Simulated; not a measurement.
# PbAg2Br6, PBE: a self-consistent calculation at fixed positions

Program: an electronic-structure code (development build), plane waves with its own PAW datasets. The cell is a known structure type with other elements put in, then strained and with its atoms displaced. It was generated, and needn't be a real material.

## Input

Lengths are in Å, energies in eV and positions fractional. Keys for the starting density, mixing and convergence are left out.

```yaml
crystal:
  lattice:
    - [7.2247, 0.032864, 0.00747]
    - [-3.583889, 6.223709, -0.015455]
    - [-3.596525, 2.052134, 6.127052]
  atoms:
    - { symbol: Pb, position: [0.526468, 0.523321, 0.49774] }
    - { symbol: Ag, position: [0.780171, 0.202368, 0.300092] }
    - { symbol: Ag, position: [0.196506, 0.711654, 0.693232] }
    - { symbol: Br, position: [0.357752, 0.289151, 0.240409] }
    - { symbol: Br, position: [0.770955, 0.818279, 0.308929] }
    - { symbol: Br, position: [0.132497, 0.646617, 0.290918] }
    - { symbol: Br, position: [0.667921, 0.759522, 0.756469] }
    - { symbol: Br, position: [0.307888, 0.197958, 0.749625] }
    - { symbol: Br, position: [0.900936, 0.337682, 0.710315] }
kpoints:
  mp_grid: { grid: [3, 3, 3], shift: [0.0, 0.5, 0.0] }
magnetization:
  spin_polarized: false
scf:
  occupations: { method: gaussian, width: 0.0791 }
  lower_state_search: "off"
hamiltonian:
  pseudopotentials: { kind: paw }
  xc: pbe
basis:
  ecutwfc: 420
```

## Result

- Free energy: -43787.7798 eV per cell, -4865.3089 eV per atom (its zero depends on the PAW datasets)
- Energy extrapolated to zero smearing: -43787.7798 eV per cell
- Valence electrons: 94
- k-points at the start of the run: 14
- Spin: not polarised

Electrons near each atom are the smooth valence density's integral over a sphere (radii in Å: Pb 1.40, Ag 1.40, Br 1.40). The spheres may overlap, only waves up to 11 Å⁻¹ are summed, and the values aren't ionic charges.

| Atom | Electrons |
|---|---|
| Pb 1 | 12.15 |
| Ag 2 | 17.76 |
| Ag 3 | 17.87 |
| Br 4 | 6.05 |
| Br 5 | 6.23 |
| Br 6 | 6.03 |
| Br 7 | 6.04 |
| Br 8 | 6.06 |
| Br 9 | 6.10 |

Long-wave Fourier components of the smooth valence density, as its integral over the cell times exp(-iG·r), in electrons:

| h k l | d, Å | Re | Im |
|---|---|---|---|
| 0 0 1 | 6.135 | -27.1 | 0.10 |
| 1 0 0 | 5.941 | -1.71 | 2.40 |
| 0 1 0 | 5.916 | -13.7 | 1.51 |
| 1 -1 -1 | 5.893 | -5.76 | -0.33 |
| 1 0 -1 | 5.186 | -18.6 | -4.23 |
| 1 -1 0 | 5.167 | -11.8 | 6.31 |
| 0 1 1 | 5.155 | -11.1 | -10.4 |
| 1 0 1 | 3.711 | 26.2 | -1.14 |
| 0 1 -1 | 3.710 | 29.6 | 2.67 |
| 1 -1 -2 | 3.694 | 28.9 | -8.70 |
| 1 1 0 | 3.619 | 22.5 | 10.1 |
| 2 -1 -1 | 3.612 | 32.2 | -3.97 |
| 1 -2 -1 | 3.591 | 23.1 | -12.2 |
| 1 0 -2 | 3.175 | 3.71 | 2.46 |

This state isn't known to be the ground state.
